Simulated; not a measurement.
# NiF6N, HSE06: a self-consistent calculation at fixed positions

Program: an electronic-structure code (development build), plane waves with its own PAW datasets. The cell is a known structure type with other elements put in, at an estimated volume. It was generated, and needn't be a real material.

## Input

Lengths are in Å, energies in eV and positions fractional. Keys for the starting density, mixing and convergence are left out.

```yaml
crystal:
  lattice:
    - [4.759768, 0.0, 0.0]
    - [-2.379884, 4.122085, 0.0]
    - [-2.379884, 1.374028, 4.402544]
  atoms:
    - { symbol: Ni, position: [0.5, 0.5, 0.5] }
    - { symbol: F, position: [0.242, 0.118, 0.751] }
    - { symbol: F, position: [0.882, 0.373, 0.751] }
    - { symbol: F, position: [0.627, 0.758, 0.751] }
    - { symbol: F, position: [0.758, 0.882, 0.249] }
    - { symbol: F, position: [0.118, 0.627, 0.249] }
    - { symbol: F, position: [0.373, 0.242, 0.249] }
    - { symbol: "N", position: [0.0, 0.0, 0.0] }
kpoints:
  mp_grid: { grid: [3, 3, 3], shift: [0, 0, 0] }
magnetization:
  spin_polarized: false
scf:
  occupations: { method: fermi_dirac }
hamiltonian:
  pseudopotentials: { kind: paw }
  xc: hse06
basis:
  ecutwfc: 420
```

## Result

The hybrid ran on the mesh above. Its free energy and density were then corrected to a 5×5×4 mesh, by adding the change that a PBE run showed between the two meshes.

- Free energy: -11055.1297 eV per cell, -1381.8912 eV per atom (its zero depends on the PAW datasets)
- Valence electrons: 65
- k-points at the start of the run: 6
- Spin: not polarised

Electrons near each atom are the smooth valence density's integral over a sphere (radii in Å: Ni 1.38, F 0.96, N 1.02). The spheres may overlap, only waves up to 11 Å⁻¹ are summed, and the values aren't ionic charges.

| Atom | Electrons |
|---|---|
| Ni 1 | 18.29 |
| F 2 | 6.63 |
| F 3 | 6.63 |
| F 4 | 6.63 |
| F 5 | 6.63 |
| F 6 | 6.63 |
| F 7 | 6.63 |
| N 8 | 3.99 |

Long-wave Fourier components of the smooth valence density, as its integral over the cell times exp(-iG·r), in electrons:

| h k l | d, Å | Re | Im |
|---|---|---|---|
| 0 0 1 | 4.402 | -11.3 | 0.00 |
| 0 1 0 | 3.935 | -10.2 | 0.00 |
| 1 -1 -1 | 3.935 | -10.2 | 0.00 |
| 1 0 0 | 3.935 | -10.2 | 0.00 |
| 0 1 1 | 3.497 | 21.7 | 0.00 |
| 1 0 -1 | 3.497 | 21.7 | 0.00 |
| 1 -1 0 | 3.497 | 21.7 | 0.00 |
| 0 1 -1 | 2.577 | 10.8 | 0.00 |
| 1 0 1 | 2.577 | 10.8 | 0.00 |
| 1 -1 -2 | 2.577 | 10.8 | 0.00 |
| 1 1 0 | 2.380 | 0.81 | 0.00 |
| 1 -2 -1 | 2.380 | 0.81 | 0.00 |
| 2 -1 -1 | 2.380 | 0.81 | 0.00 |
| 0 1 2 | 2.224 | -9.95 | 0.00 |

This state isn't known to be the ground state.
